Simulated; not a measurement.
# Ga2O6Ce2, r2SCAN: a self-consistent calculation at fixed positions

Program: an electronic-structure code (development build), plane waves with its own PAW datasets. The cell is a known structure type with other elements put in, at an estimated volume. It was generated, and needn't be a real material.

## Input

Lengths are in Å, energies in eV and positions fractional. Keys for the starting density, mixing and convergence are left out.

```yaml
crystal:
  lattice:
    - [2.76337246, 1.59543651, 4.46454913]
    - [-2.76337246, 1.59543651, 4.46454913]
    - [0.0, -3.19086202, 4.46454913]
  atoms:
    - { symbol: Ga, position: [0.0, 0.0, 0.0] }
    - { symbol: Ga, position: [0.5, 0.5, 0.5] }
    - { symbol: O, position: [0.8048, 0.6952, 0.25] }
    - { symbol: O, position: [0.25, 0.8048, 0.6952] }
    - { symbol: O, position: [0.6952, 0.25, 0.8048] }
    - { symbol: O, position: [0.1952, 0.3048, 0.75] }
    - { symbol: O, position: [0.75, 0.1952, 0.3048] }
    - { symbol: O, position: [0.3048, 0.75, 0.1952] }
    - { symbol: Ce, position: [0.25, 0.25, 0.25] }
    - { symbol: Ce, position: [0.75, 0.75, 0.75] }
kpoints:
  mp_grid: { grid: [4, 4, 4], shift: [0.5, 0.5, 0.5] }
magnetization:
  spin_polarized: true
scf:
  occupations: { method: fermi_dirac }
hamiltonian:
  pseudopotentials: { kind: paw }
  xc: r2scan
basis:
  ecutwfc: 500
```

## Result

- Free energy: -24184.8616 eV per cell, -2418.4862 eV per atom (its zero depends on the PAW datasets)
- Energy extrapolated to zero smearing: -24184.8511 eV per cell
- Valence electrons: 86
- k-points at the start of the run: 32 (the crystal's symmetry wasn't imposed)
- Spin: collinear
- Total spin moment of the cell: about 2.0 μB

Electrons near each atom are the smooth valence density's integral over a sphere (radii in Å: Ga 1.40, O 0.95, Ce 1.40). The spheres may overlap, only waves up to 11 Å⁻¹ are summed, and the values aren't ionic charges. The spin moments are the program's own, from other spheres that don't overlap.

| Atom | Electrons | Spin moment, μB |
|---|---|---|
| Ga 1 | 13.09 | 0.00 |
| Ga 2 | 13.09 | 0.00 |
| O 3 | 5.77 | -0.01 |
| O 4 | 5.77 | -0.01 |
| O 5 | 5.77 | -0.01 |
| O 6 | 5.77 | -0.01 |
| O 7 | 5.77 | -0.01 |
| O 8 | 5.77 | -0.01 |
| Ce 9 | 9.22 | 0.95 |
| Ce 10 | 9.22 | 0.95 |

Long-wave Fourier components of the smooth valence density, as the integral over the cell of the density times exp(-iG·r), in electrons:

| h k l | d, Å | Re | Im |
|---|---|---|---|
| 1 1 0 | 3.894 | 16.3 | 0.00 |
| 0 1 1 | 3.894 | 16.3 | 0.00 |
| 1 0 1 | 3.894 | 16.3 | 0.00 |
| 1 -1 0 | 2.763 | 15.5 | 0.00 |
| 0 1 -1 | 2.763 | 15.6 | 0.00 |
| 1 0 -1 | 2.763 | 15.5 | 0.00 |
| 1 2 1 | 2.744 | 17.4 | 0.00 |
| 2 1 1 | 2.744 | 17.4 | 0.00 |
| 1 1 2 | 2.744 | 17.4 | 0.00 |
| 0 2 1 | 2.350 | -9.83 | 0.00 |
| 2 0 1 | 2.350 | 9.83 | 0.00 |
| 1 2 0 | 2.350 | 9.83 | 0.00 |
| 2 1 0 | 2.350 | -9.83 | 0.00 |
| 0 1 2 | 2.350 | 9.83 | 0.00 |

This state isn't known to be the ground state. An open f shell has many self-consistent states, and a run often ends in a higher one.
